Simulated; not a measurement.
# La2O8Nb2, PBEsol: a self-consistent calculation at fixed positions

Program: an electronic-structure code (development build), plane waves with its own PAW datasets. The cell is strained, with displaced atoms. It was generated, and needn't be a real material.

## Input

Lengths are in Å, energies in eV and positions fractional. Keys for the starting density, mixing and convergence are left out.

```yaml
crystal:
  lattice:
    - [-0.356327, -0.050697, 5.04236]
    - [5.34133, -0.016331, -0.001658]
    - [2.475592, 5.594785, 2.462915]
  atoms:
    - { symbol: La, position: [0.607396, 0.370526, 0.261509] }
    - { symbol: La, position: [0.400231, 0.643318, 0.734484] }
    - { symbol: O, position: [0.010718, 0.201456, 0.064177] }
    - { symbol: O, position: [0.416074, 0.724981, 0.064955] }
    - { symbol: O, position: [0.9718, 0.796766, 0.935337] }
    - { symbol: O, position: [0.584457, 0.285198, 0.937357] }
    - { symbol: O, position: [0.298073, 0.94906, 0.416657] }
    - { symbol: O, position: [0.802421, 0.637484, 0.410834] }
    - { symbol: O, position: [0.71726, 0.065923, 0.578795] }
    - { symbol: O, position: [0.183679, 0.342301, 0.602902] }
    - { symbol: Nb, position: [0.141843, 0.905875, 0.210005] }
    - { symbol: Nb, position: [0.850326, 0.105211, 0.802923] }
kpoints:
  mp_grid: { grid: [4, 4, 3], shift: [0.5, 0.5, 0.5] }
magnetization:
  spin_polarized: false
scf:
  occupations: { method: fermi_dirac }
  lower_state_search: "off"
hamiltonian:
  pseudopotentials: { kind: paw }
  xc: pbesol
basis:
  ecutwfc: 420
```

## Result

- Free energy: -25817.2385 eV per cell, -2151.4365 eV per atom (its zero depends on the PAW datasets)
- Energy extrapolated to zero smearing: -25817.2385 eV per cell
- Valence electrons: 96
- k-points at the start of the run: 24
- Spin: not polarised

Electrons near each atom are the smooth valence density's integral over a sphere (radii in Å: La 1.40, O 0.95, Nb 1.40). The spheres may overlap, only waves up to 11 Å⁻¹ are summed, and the values aren't ionic charges.

| Atom | Electrons |
|---|---|
| La 1 | 8.42 |
| La 2 | 8.38 |
| O 3 | 5.82 |
| O 4 | 5.77 |
| O 5 | 5.81 |
| O 6 | 5.81 |
| O 7 | 5.79 |
| O 8 | 5.77 |
| O 9 | 5.77 |
| O 10 | 5.82 |
| Nb 11 | 12.46 |
| Nb 12 | 12.79 |

Long-wave Fourier components of the smooth valence density, as its integral over the cell times exp(-iG·r), in electrons:

| h k l | d, Å | Re | Im |
|---|---|---|---|
| 0 0 1 | 5.627 | 6.14 | -0.04 |
| 0 1 0 | 4.830 | 11.0 | -0.95 |
| 0 1 1 | 4.802 | 9.76 | -0.44 |
| 1 0 0 | 4.636 | 3.04 | 1.49 |
| 1 0 1 | 4.566 | -3.38 | 0.80 |
| 1 -1 0 | 3.799 | 1.38 | 0.04 |
| 1 1 1 | 3.539 | 2.75 | 0.55 |
| 1 -1 -1 | 3.163 | 25.1 | 1.04 |
| 1 -1 1 | 3.134 | -22.0 | 0.37 |
| 0 1 -1 | 3.078 | -5.59 | 0.32 |
| 0 1 2 | 3.057 | -4.64 | 0.34 |
| 1 0 -1 | 3.040 | 10.1 | 0.34 |
| 1 1 0 | 3.022 | 20.9 | -1.79 |
| 1 0 2 | 2.981 | -10.7 | 1.32 |

This state isn't known to be the ground state.
